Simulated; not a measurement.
# O6La2V2, r2SCAN: a self-consistent calculation at fixed positions

Program: an electronic-structure code (development build), plane waves with its own PAW datasets. The cell is a slab in vacuum. It was generated, and needn't be a real material.

## Input

Lengths are in Å, energies in eV and positions fractional. Keys for the starting density, mixing and convergence are left out.

```yaml
crystal:
  lattice:
    - [3.917232, 0.0, 0.0]
    - [0.036627, -4.046183, 0.0]
    - [0.0, 0.0, 23.02156253]
  atoms:
    - { symbol: O, position: [0.575922, 0.056381, 0.45818267], spin: 0.0 }
    - { symbol: O, position: [0.638218, 0.095106, 0.628575], spin: 0.0 }
    - { symbol: O, position: [0.024479, 0.530128, 0.45607356], spin: 0.0 }
    - { symbol: O, position: [0.088271, 0.569767, 0.62482074], spin: 0.0 }
    - { symbol: O, position: [0.485271, 0.500498, 0.36921907], spin: 0.0 }
    - { symbol: O, position: [0.583202, 0.571001, 0.5443873], spin: 0.0 }
    - { symbol: La, position: [0.012629, 0.006014, 0.36946848], spin: 0.0 }
    - { symbol: La, position: [0.097406, 0.065276, 0.53778966], spin: 0.0 }
    - { symbol: V, position: [0.561524, 0.55732, 0.45472274], spin: 2.0 }
    - { symbol: V, position: [0.608667, 0.601441, 0.63078093], spin: -2.0 }
kpoints:
  mp_grid: { grid: [5, 5, 1], shift: [0.0, 0.0, 0.0] }
magnetization:
  spin_polarized: true
scf:
  occupations: { method: fermi_dirac }
hamiltonian:
  pseudopotentials: { kind: paw }
  xc: r2scan
efield:
  axis: 3
  dipole_correction: true
basis:
  ecutwfc: 500
```

## Result

- Free energy: -21786.9098 eV per cell, -2178.6910 eV per atom (its zero depends on the PAW datasets)
- Energy extrapolated to zero smearing: -21786.8353 eV per cell
- Valence electrons: 84
- k-points at the start of the run: 13
- Spin: collinear
- Total spin moment of the cell: about 1.0 μB

Electrons near each atom are the smooth valence density's integral over a sphere (radii in Å: O 0.95, La 1.40, V 1.40). The spheres may overlap, only waves up to 11 Å⁻¹ are summed, and the values aren't ionic charges. The spin moments are the program's own, from other spheres that don't overlap.

| Atom | Electrons | Spin moment, μB |
|---|---|---|
| O 1 | 5.74 | 0.02 |
| O 2 | 5.63 | 0.08 |
| O 3 | 5.77 | -0.03 |
| O 4 | 5.68 | 0.09 |
| O 5 | 5.62 | 0.00 |
| O 6 | 5.70 | 0.01 |
| La 7 | 8.04 | 0.14 |
| La 8 | 8.03 | 0.01 |
| V 9 | 13.06 | 1.34 |
| V 10 | 12.54 | -1.17 |

Long-wave Fourier components of the smooth valence density, as its integral over the cell times exp(-iG·r), in electrons:

| h k l | d, Å | Re | Im |
|---|---|---|---|
| 0 0 1 | 23.022 | -68.6 | 3.14 |
| 0 0 2 | 11.511 | 32.4 | -3.33 |
| 0 0 3 | 7.674 | 2.67 | -1.10 |
| 0 0 4 | 5.755 | -18.7 | 8.85 |
| 0 0 5 | 4.604 | 12.8 | -15.9 |
| 0 1 0 | 4.046 | -16.2 | 7.31 |
| 0 1 1 | 3.985 | 10.5 | -9.13 |
| 0 1 -1 | 3.985 | 16.5 | -2.25 |
| 1 0 0 | 3.917 | -14.1 | 10.8 |
| 1 0 1 | 3.862 | 7.36 | -11.2 |
| 1 0 -1 | 3.862 | 16.2 | -5.91 |
| 0 0 6 | 3.837 | 3.46 | 18.0 |
| 0 1 2 | 3.817 | -2.94 | 5.13 |
| 0 1 -2 | 3.817 | -10.4 | -1.46 |

This state isn't known to be the ground state.
